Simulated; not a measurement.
# NbSi2Os3, r2SCAN: a self-consistent calculation at fixed positions

Program: an electronic-structure code (development build), plane waves with its own PAW datasets. The cell is a known structure type with other elements put in, at an estimated volume. It was generated, and needn't be a real material.

## Input

Lengths are in Å, energies in eV and positions fractional. Keys for the starting density, mixing and convergence are left out.

```yaml
crystal:
  lattice:
    - [5.729644, 0.0, 0.0]
    - [-2.864822, 4.962019, 0.0]
    - [0.0, 0.0, 3.087348]
  atoms:
    - { symbol: Nb, position: [0.0, 0.0, 0.0] }
    - { symbol: Si, position: [0.3333, 0.6667, 0.0] }
    - { symbol: Si, position: [0.6666, 0.3333, 0.0] }
    - { symbol: Os, position: [0.5, 0.0, 0.5] }
    - { symbol: Os, position: [0.5, 0.5, 0.5] }
    - { symbol: Os, position: [0.0, 0.5, 0.5] }
kpoints:
  mp_grid: { grid: [4, 4, 6], shift: [0.0, 0.0, 0.5] }
magnetization:
  spin_polarized: false
scf:
  occupations: { method: fermi_dirac, width: 0.0122 }
  lower_state_search: "off"
hamiltonian:
  pseudopotentials: { kind: paw }
  xc: r2scan
basis:
  ecutwfc: 500
```

## Result

- Free energy: -40032.9992 eV per cell, -6672.1665 eV per atom (its zero depends on the PAW datasets)
- Energy extrapolated to zero smearing: -40032.9980 eV per cell
- Valence electrons: 69
- k-points at the start of the run: 21
- Spin: not polarised

Electrons near each atom are the smooth valence density's integral over a sphere (radii in Å: Nb 1.40, Si 1.40, Os 1.40). The spheres may overlap, only waves up to 11 Å⁻¹ are summed, and the values aren't ionic charges.

| Atom | Electrons |
|---|---|
| Nb 1 | 10.85 |
| Si 2 | 5.24 |
| Si 3 | 5.24 |
| Os 4 | 15.49 |
| Os 5 | 15.49 |
| Os 6 | 15.49 |

Long-wave Fourier components of the smooth valence density, as its integral over the cell times exp(-iG·r), in electrons:

| h k l | d, Å | Re | Im |
|---|---|---|---|
| 0 1 0 | 4.962 | -5.45 | 0.00 |
| 1 0 0 | 4.962 | -5.46 | 0.00 |
| 1 -1 0 | 4.962 | -5.46 | 0.00 |
| 0 0 1 | 3.087 | -19.2 | 0.00 |
| 1 1 0 | 2.865 | -0.48 | 0.00 |
| 1 -2 0 | 2.865 | -0.48 | 0.00 |
| 2 -1 0 | 2.865 | -0.48 | 0.00 |
| 0 1 1 | 2.621 | 12.6 | 0.00 |
| 0 1 -1 | 2.621 | 12.6 | 0.00 |
| 1 0 1 | 2.621 | 12.6 | 0.00 |
| 1 0 -1 | 2.621 | 12.6 | 0.00 |
| 1 -1 1 | 2.621 | 12.6 | 0.00 |
| 1 -1 -1 | 2.621 | 12.6 | 0.00 |
| 0 2 0 | 2.481 | 26.5 | 0.00 |

This state isn't known to be the ground state.
